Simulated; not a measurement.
# LuB2Co3, r2SCAN: a self-consistent calculation at fixed positions

Program: an electronic-structure code (development build), plane waves with its own PAW datasets. The cell is strained, with displaced atoms. It was generated, and needn't be a real material.

## Input

Lengths are in Å, energies in eV and positions fractional. Keys for the starting density, mixing and convergence are left out.

```yaml
crystal:
  lattice:
    - [4.852459, -0.007538, -0.014041]
    - [-2.432758, 4.201053, 0.009714]
    - [-0.008593, 0.001904, 2.951808]
  atoms:
    - { symbol: Lu, position: [0.014904, 0.996148, 0.997568] }
    - { symbol: B, position: [0.342095, 0.650758, 0.967949] }
    - { symbol: B, position: [0.705725, 0.317064, 0.013498] }
    - { symbol: Co, position: [0.503469, 0.98923, 0.469268] }
    - { symbol: Co, position: [0.509126, 0.533938, 0.515429] }
    - { symbol: Co, position: [0.995887, 0.506559, 0.514523] }
kpoints:
  mp_grid: { grid: [4, 4, 6], shift: [0.5, 0.5, 0.5] }
magnetization:
  spin_polarized: false
scf:
  occupations: { method: fermi_dirac }
  lower_state_search: "off"
hamiltonian:
  pseudopotentials: { kind: paw }
  xc: r2scan
basis:
  ecutwfc: 500
```

## Result

- Free energy: -30453.2879 eV per cell, -5075.5480 eV per atom (its zero depends on the PAW datasets)
- Energy extrapolated to zero smearing: -30453.2355 eV per cell
- Valence electrons: 82
- k-points at the start of the run: 48
- Spin: not polarised

Electrons near each atom are the smooth valence density's integral over a sphere (radii in Å: Lu 1.40, B 1.15, Co 1.39). The spheres may overlap, only waves up to 11 Å⁻¹ are summed, and the values aren't ionic charges.

| Atom | Electrons |
|---|---|
| Lu 1 | 23.18 |
| B 2 | 3.49 |
| B 3 | 3.27 |
| Co 4 | 17.73 |
| Co 5 | 17.71 |
| Co 6 | 17.83 |

Long-wave Fourier components of the smooth valence density, as its integral over the cell times exp(-iG·r), in electrons:

| h k l | d, Å | Re | Im |
|---|---|---|---|
| 1 -1 0 | 4.207 | 3.25 | 0.81 |
| 0 1 0 | 4.197 | 4.04 | 4.94 |
| 1 0 0 | 4.195 | 4.03 | -0.11 |
| 0 0 1 | 2.952 | -17.6 | 0.39 |
| 1 -2 0 | 2.427 | 6.08 | -3.92 |
| 2 -1 0 | 2.426 | 5.02 | -7.31 |
| 1 -1 -1 | 2.423 | 24.9 | -5.88 |
| 1 1 0 | 2.421 | 5.05 | -4.44 |
| 1 0 -1 | 2.419 | 24.7 | -4.66 |
| 0 1 1 | 2.416 | 24.6 | -7.38 |
| 0 1 -1 | 2.413 | 25.3 | 0.81 |
| 1 -1 1 | 2.410 | 24.5 | -1.03 |
| 1 0 1 | 2.409 | 25.1 | -0.21 |
| 2 -2 0 | 2.103 | 41.6 | -0.17 |

This state isn't known to be the ground state.
